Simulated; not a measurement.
# Bi2Na6, r2SCAN: a self-consistent calculation at fixed positions

Program: an electronic-structure code (development build), plane waves with its own PAW datasets. The cell is a known structure type with other elements put in, at an estimated volume, with no exact symmetry. It was generated, and needn't be a real material.

## Input

Lengths are in Å, energies in eV and positions fractional. Keys for the starting density, mixing and convergence are left out.

```yaml
crystal:
  lattice:
    - [5.37723017, -0.09601518, -0.06414728]
    - [-2.77176699, 4.80486501, 0.00647071]
    - [-0.11368254, -0.05239377, 9.95680326]
  atoms:
    - { symbol: Bi, position: [0.335757, 0.626094, 0.243358] }
    - { symbol: Bi, position: [0.704339, 0.358721, 0.758142] }
    - { symbol: Na, position: [0.002884, 0.020449, 0.276722] }
    - { symbol: Na, position: [0.018178, 0.018752, 0.725828] }
    - { symbol: Na, position: [0.296874, 0.659648, 0.585686] }
    - { symbol: Na, position: [0.661433, 0.347498, 0.100885] }
    - { symbol: Na, position: [0.375979, 0.682272, 0.929763] }
    - { symbol: Na, position: [0.690325, 0.369429, 0.431474] }
kpoints:
  mp_grid: { grid: [4, 4, 2], shift: [0.0, 0.0, 0.5] }
magnetization:
  spin_polarized: false
scf:
  occupations: { method: fermi_dirac, width: 0.0176 }
  lower_state_search: "off"
hamiltonian:
  pseudopotentials: { kind: paw }
  xc: r2scan
basis:
  ecutwfc: 500
```

## Result

- Free energy: -33757.5045 eV per cell, -4219.6881 eV per atom (its zero depends on the PAW datasets)
- Energy extrapolated to zero smearing: -33757.5045 eV per cell
- Valence electrons: 84
- k-points at the start of the run: 16
- Spin: not polarised

Electrons near each atom are the smooth valence density's integral over a sphere (radii in Å: Bi 1.40, Na 1.40). The spheres may overlap, only waves up to 11 Å⁻¹ are summed, and the values aren't ionic charges.

| Atom | Electrons |
|---|---|
| Bi 1 | 12.96 |
| Bi 2 | 12.94 |
| Na 3 | 8.29 |
| Na 4 | 8.27 |
| Na 5 | 8.21 |
| Na 6 | 8.21 |
| Na 7 | 8.20 |
| Na 8 | 8.22 |

Long-wave Fourier components of the smooth valence density, as the integral over the cell of the density times exp(-iG·r), in electrons:

| h k l | d, Å | Re | Im |
|---|---|---|---|
| 0 0 1 | 9.954 | -1.91 | -0.57 |
| 0 0 2 | 4.977 | -22.5 | -1.91 |
| 0 1 0 | 4.754 | -17.2 | -1.06 |
| 1 -1 0 | 4.751 | -8.12 | 1.59 |
| 1 0 0 | 4.609 | -8.34 | 1.05 |
| 1 -1 -1 | 4.313 | -7.90 | 5.78 |
| 0 1 -1 | 4.309 | -5.24 | -1.14 |
| 0 1 1 | 4.271 | 2.83 | 3.08 |
| 1 -1 1 | 4.263 | 7.04 | -1.98 |
| 1 0 -1 | 4.224 | -0.03 | -2.09 |
| 1 0 1 | 4.142 | -12.4 | 2.98 |
| 1 -1 -2 | 3.463 | -11.9 | -3.75 |
| 0 1 -2 | 3.457 | -9.04 | 2.53 |
| 1 0 -2 | 3.426 | -9.90 | -0.16 |

This state isn't known to be the ground state.
